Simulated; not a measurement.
# Ga2Se4Tl2, a composed functional: a self-consistent calculation at fixed positions

Program: an electronic-structure code (development build), plane waves with its own PAW datasets. The cell is a known structure type with other elements put in, at an estimated volume, with no exact symmetry. It was generated, and needn't be a real material.

## Input

Lengths are in Å, energies in eV and positions fractional. Keys for the starting density, mixing and convergence are left out.

```yaml
crystal:
  lattice:
    - [0.10190399, -0.0388201, 6.58197144]
    - [4.17780347, -4.05490381, 3.37737699]
    - [3.94850097, 3.9275053, -3.25225805]
  atoms:
    - { symbol: Ga, position: [0.762552, 0.494124, 0.507892] }
    - { symbol: Ga, position: [0.25624, 0.498831, 0.501479] }
    - { symbol: Se, position: [0.680623, 0.49561, 0.845233] }
    - { symbol: Se, position: [0.172378, 0.155193, 0.502586] }
    - { symbol: Se, position: [0.319119, 0.507314, 0.157711] }
    - { symbol: Se, position: [0.828951, 0.835845, 0.499958] }
    - { symbol: Tl, position: [0.238654, 0.009553, 0.992631] }
    - { symbol: Tl, position: [0.75856, 0.995787, 0.998159] }
kpoints:
  mp_grid: { grid: [4, 3, 3], shift: [0.0, 0.0, 0.0] }
magnetization:
  spin_polarized: false
scf:
  occupations: { method: methfessel_paxton, width: 0.0108 }
  lower_state_search: "off"
hamiltonian:
  pseudopotentials: { kind: paw }
  xc: { exchange: r2scan, correlation: pbesol }
basis:
  ecutwfc: 500
```

## Result

- Free energy: -52478.2695 eV per cell, -6559.7837 eV per atom (its zero depends on the PAW datasets)
- Energy extrapolated to zero smearing: -52478.2695 eV per cell
- Valence electrons: 116
- k-points at the start of the run: 19
- Spin: not polarised

Electrons near each atom are the smooth valence density's integral over a sphere (radii in Å: Ga 1.40, Se 1.40, Tl 1.40). The spheres may overlap, only waves up to 11 Å⁻¹ are summed, and the values aren't ionic charges.

| Atom | Electrons |
|---|---|
| Ga 1 | 11.87 |
| Ga 2 | 11.86 |
| Se 3 | 15.04 |
| Se 4 | 15.02 |
| Se 5 | 15.03 |
| Se 6 | 15.03 |
| Tl 7 | 11.14 |
| Tl 8 | 11.14 |

Long-wave Fourier components of the smooth valence density, as its integral over the cell times exp(-iG·r), in electrons:

| h k l | d, Å | Re | Im |
|---|---|---|---|
| 0 1 0 | 5.769 | -14.8 | -0.16 |
| 0 0 1 | 5.590 | -14.2 | 1.34 |
| 1 1 0 | 5.190 | -0.68 | -0.43 |
| 1 1 -1 | 5.094 | -0.47 | 0.42 |
| 1 0 0 | 5.039 | 3.09 | -0.08 |
| 1 0 -1 | 5.037 | 2.02 | 0.07 |
| 0 1 1 | 4.060 | 11.5 | 0.04 |
| 0 1 -1 | 3.970 | 9.35 | -0.26 |
| 2 1 -1 | 3.290 | 12.4 | 2.37 |
| 1 2 0 | 3.245 | -34.6 | -0.98 |
| 1 2 -1 | 3.198 | 33.0 | 1.32 |
| 1 1 1 | 3.167 | 34.7 | -0.23 |
| 1 -1 -1 | 3.156 | -33.4 | 0.28 |
| 1 -1 0 | 3.135 | 32.0 | -0.55 |

This state isn't known to be the ground state.
